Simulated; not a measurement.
# Hg4H4, a composed functional: a self-consistent calculation at fixed positions

Program: an electronic-structure code (development build), plane waves with its own PAW datasets. The cell is a known structure type with other elements put in, then strained and with its atoms displaced. It was generated, and needn't be a real material.

## Input

Lengths are in Å, energies in eV and positions fractional. Keys for the starting density, mixing and convergence are left out.

```yaml
crystal:
  lattice:
    - [5.097101, -0.001329, 0.005104]
    - [-0.255869, 5.208303, 0.021554]
    - [-1.117679, -1.543131, 5.09495]
  atoms:
    - { symbol: Hg, position: [0.200788, 0.097672, 0.278333] }
    - { symbol: Hg, position: [0.800917, 0.895244, 0.706073] }
    - { symbol: H, position: [0.666529, 0.792874, 0.166577] }
    - { symbol: H, position: [0.319925, 0.210005, 0.827192] }
    - { symbol: Hg, position: [0.881018, 0.299042, 0.049834] }
    - { symbol: Hg, position: [0.12253, 0.68809, 0.95829] }
    - { symbol: H, position: [0.286889, 0.66109, 0.492548] }
    - { symbol: H, position: [0.721302, 0.345934, 0.519466] }
kpoints:
  mp_grid: { grid: [4, 4, 4], shift: [0.5, 0.5, 0.5] }
magnetization:
  spin_polarized: false
scf:
  occupations: { method: fermi_dirac, width: 0.0187 }
  lower_state_search: "off"
hamiltonian:
  pseudopotentials: { kind: paw }
  xc:
    exchange: { pbe: { weight: 1.0, kappa: 0.74, mu: 0.2333 } }
    correlation: lyp
basis:
  ecutwfc: 420
```

## Result

- Free energy: -55324.5410 eV per cell, -6915.5676 eV per atom (its zero depends on the PAW datasets)
- Energy extrapolated to zero smearing: -55324.5393 eV per cell
- Valence electrons: 84
- k-points at the start of the run: 32
- Spin: not polarised

Electrons near each atom are the smooth valence density's integral over a sphere (radii in Å: Hg 1.40, H 0.66). The spheres may overlap, only waves up to 11 Å⁻¹ are summed, and the values aren't ionic charges.

| Atom | Electrons |
|---|---|
| Hg 1 | 18.91 |
| Hg 2 | 18.79 |
| H 3 | 0.53 |
| H 4 | 0.53 |
| Hg 5 | 18.98 |
| Hg 6 | 18.94 |
| H 7 | 0.51 |
| H 8 | 0.51 |

Long-wave Fourier components of the smooth valence density, as its integral over the cell times exp(-iG·r), in electrons:

| h k l | d, Å | Re | Im |
|---|---|---|---|
| 0 0 1 | 5.103 | 23.6 | -1.09 |
| 0 1 0 | 4.991 | 14.8 | 0.16 |
| 1 0 0 | 4.959 | 33.0 | -0.35 |
| 0 1 -1 | 4.222 | 10.0 | -0.41 |
| 1 0 -1 | 4.043 | 39.9 | -1.22 |
| 1 -1 0 | 3.730 | -2.17 | 0.76 |
| 1 1 -1 | 3.374 | 42.7 | 0.10 |
| 1 1 0 | 3.338 | 2.23 | 0.05 |
| 1 0 1 | 3.211 | -1.76 | -1.98 |
| 0 1 1 | 3.147 | -32.6 | -1.66 |
| 1 -1 1 | 3.076 | -35.1 | 1.08 |
| 1 -1 -1 | 2.951 | -14.2 | -0.09 |
| 0 1 -2 | 2.592 | -18.1 | 2.10 |
| 0 0 2 | 2.551 | -0.81 | -2.92 |

This state isn't known to be the ground state.
